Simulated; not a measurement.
# Rh3Cr2As3, LDA with spin-orbit coupling: a self-consistent calculation at fixed positions

Program: an electronic-structure code (development build), plane waves with its own PAW datasets. The cell is a crystal's, with a point defect. It was generated, and needn't be a real material.

## Input

Lengths are in Å, energies in eV and positions fractional. Keys for the starting density, mixing and convergence are left out.

```yaml
crystal:
  lattice:
    - [6.521259, -0.149205, -0.215293]
    - [-3.389844, 6.031862, 0.091522]
    - [-0.125385, -0.010844, 3.479376]
  atoms:
    - { symbol: Rh, position: [0.266357, 0.015744, 0.007387] }
    - { symbol: Rh, position: [0.78005, 0.760163, 0.040212] }
    - { symbol: Rh, position: [0.985195, 0.263668, 0.05367] }
    - { symbol: Cr, position: [0.607884, 0.026538, 0.511278] }
    - { symbol: Cr, position: [0.99458, 0.569851, 0.493132] }
    - { symbol: As, position: [0.007862, 0.003406, 0.499726] }
    - { symbol: As, position: [0.286725, 0.652903, 0.012907] }
    - { symbol: As, position: [0.680638, 0.336085, 0.056709] }
kpoints:
  mp_grid: { grid: [3, 3, 5], shift: [0.0, 0.0, 0.0] }
magnetization:
  noncollinear: true
  spin_orbit: true
scf:
  occupations: { method: fermi_dirac, width: 0.01 }
hamiltonian:
  pseudopotentials: { kind: paw_fr }
  xc: lda
basis:
  ecutwfc: 420
```

## Result

- Free energy: -39807.2457 eV per cell, -4975.9057 eV per atom (its zero depends on the PAW datasets)
- Energy extrapolated to zero smearing: -39807.2432 eV per cell
- Valence electrons: 124
- k-points at the start of the run: 23
- Spin: spinor wavefunctions, with every site's spin moment under 0.01 μB

Electrons near each atom are the smooth valence density's integral over a sphere (radii in Å: Rh 1.40, Cr 1.40, As 1.40). The spheres may overlap, only waves up to 11 Å⁻¹ are summed, and the values aren't ionic charges.

| Atom | Electrons |
|---|---|
| Rh 1 | 16.48 |
| Rh 2 | 16.39 |
| Rh 3 | 16.58 |
| Cr 4 | 13.18 |
| Cr 5 | 13.53 |
| As 6 | 14.82 |
| As 7 | 14.28 |
| As 8 | 14.52 |

Long-wave Fourier components of the smooth valence density, as its integral over the cell times exp(-iG·r), in electrons:

| h k l | d, Å | Re | Im |
|---|---|---|---|
| 0 1 0 | 5.953 | 14.3 | 0.95 |
| 1 -1 0 | 5.819 | -12.7 | -3.16 |
| 1 0 0 | 5.603 | 23.2 | 7.73 |
| 0 0 1 | 3.473 | 24.5 | -12.0 |
| 1 -2 0 | 3.457 | 18.2 | -14.8 |
| 1 1 0 | 3.322 | 1.96 | -6.43 |
| 2 -1 0 | 3.252 | 14.2 | 11.7 |
| 1 -1 -1 | 3.061 | 3.13 | -2.74 |
| 1 0 -1 | 3.040 | -12.0 | -3.11 |
| 0 1 -1 | 3.011 | -7.86 | -5.71 |
| 0 1 1 | 2.989 | -13.7 | 0.14 |
| 0 2 0 | 2.976 | 6.00 | -10.1 |
| 2 -2 0 | 2.909 | 5.16 | -7.80 |
| 1 -1 1 | 2.909 | 2.59 | -2.08 |

A later search on this cell and these settings reached a lower state, so the state above isn't the ground state.
